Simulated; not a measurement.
# Mg2CdMnGe2, a composed functional: a self-consistent calculation at fixed positions

Program: an electronic-structure code (development build), plane waves with its own PAW datasets. The cell is a crystal's, with a point defect. It was generated, and needn't be a real material.

## Input

Lengths are in Å, energies in eV and positions fractional. Keys for the starting density, mixing and convergence are left out.

```yaml
crystal:
  lattice:
    - [4.094798, -0.023362, -0.006907]
    - [-0.023362, 4.080945, -0.001627]
    - [-0.011415, -0.002689, 7.047028]
  atoms:
    - { symbol: Mg, position: [0.015922, 0.465187, 0.167223] }
    - { symbol: Mg, position: [0.47728, 0.991299, 0.830746] }
    - { symbol: Cd, position: [0.972592, 0.988089, 0.993877] }
    - { symbol: Mn, position: [0.489437, 0.521448, 0.997529] }
    - { symbol: Ge, position: [0.027123, 0.535333, 0.740519] }
    - { symbol: Ge, position: [0.528264, 0.00873, 0.25682] }
kpoints:
  mp_grid: { grid: [5, 5, 3], shift: [0.0, 0.5, 0.5] }
magnetization:
  spin_polarized: false
scf:
  occupations: { method: fermi_dirac }
  lower_state_search: "off"
hamiltonian:
  pseudopotentials: { kind: paw }
  xc: { exchange: rpw86, correlation: pbe }
basis:
  ecutwfc: 420
```

## Result

- Free energy: -24738.8815 eV per cell, -4123.1469 eV per atom (its zero depends on the PAW datasets)
- Energy extrapolated to zero smearing: -24738.7902 eV per cell
- Valence electrons: 83
- k-points at the start of the run: 38
- Spin: not polarised

Electrons near each atom are the smooth valence density's integral over a sphere (radii in Å: Mg 1.40, Cd 1.40, Mn 1.40, Ge 1.40). The spheres may overlap, only waves up to 11 Å⁻¹ are summed, and the values aren't ionic charges.

| Atom | Electrons |
|---|---|
| Mg 1 | 9.59 |
| Mg 2 | 9.67 |
| Cd 3 | 19.39 |
| Mn 4 | 14.86 |
| Ge 5 | 12.87 |
| Ge 6 | 12.83 |

Long-wave Fourier components of the smooth valence density, as its integral over the cell times exp(-iG·r), in electrons:

| h k l | d, Å | Re | Im |
|---|---|---|---|
| 0 0 1 | 7.047 | 40.0 | 0.97 |
| 1 0 0 | 4.095 | 3.39 | 0.04 |
| 0 1 0 | 4.081 | 4.03 | 3.40 |
| 1 0 -1 | 3.545 | -0.80 | -7.22 |
| 1 0 1 | 3.535 | 6.89 | 8.91 |
| 0 1 -1 | 3.533 | 8.33 | 9.31 |
| 0 1 1 | 3.530 | -1.24 | -5.47 |
| 0 0 2 | 3.523 | -2.38 | 1.05 |
| 1 -1 0 | 2.907 | -9.27 | 5.61 |
| 1 1 0 | 2.874 | -8.68 | 6.06 |
| 1 -1 -1 | 2.689 | 12.4 | 3.69 |
| 1 -1 1 | 2.686 | 20.0 | 4.21 |
| 1 0 -2 | 2.675 | 2.86 | 15.0 |
| 0 1 -2 | 2.668 | 3.70 | -12.7 |

This state isn't known to be the ground state.
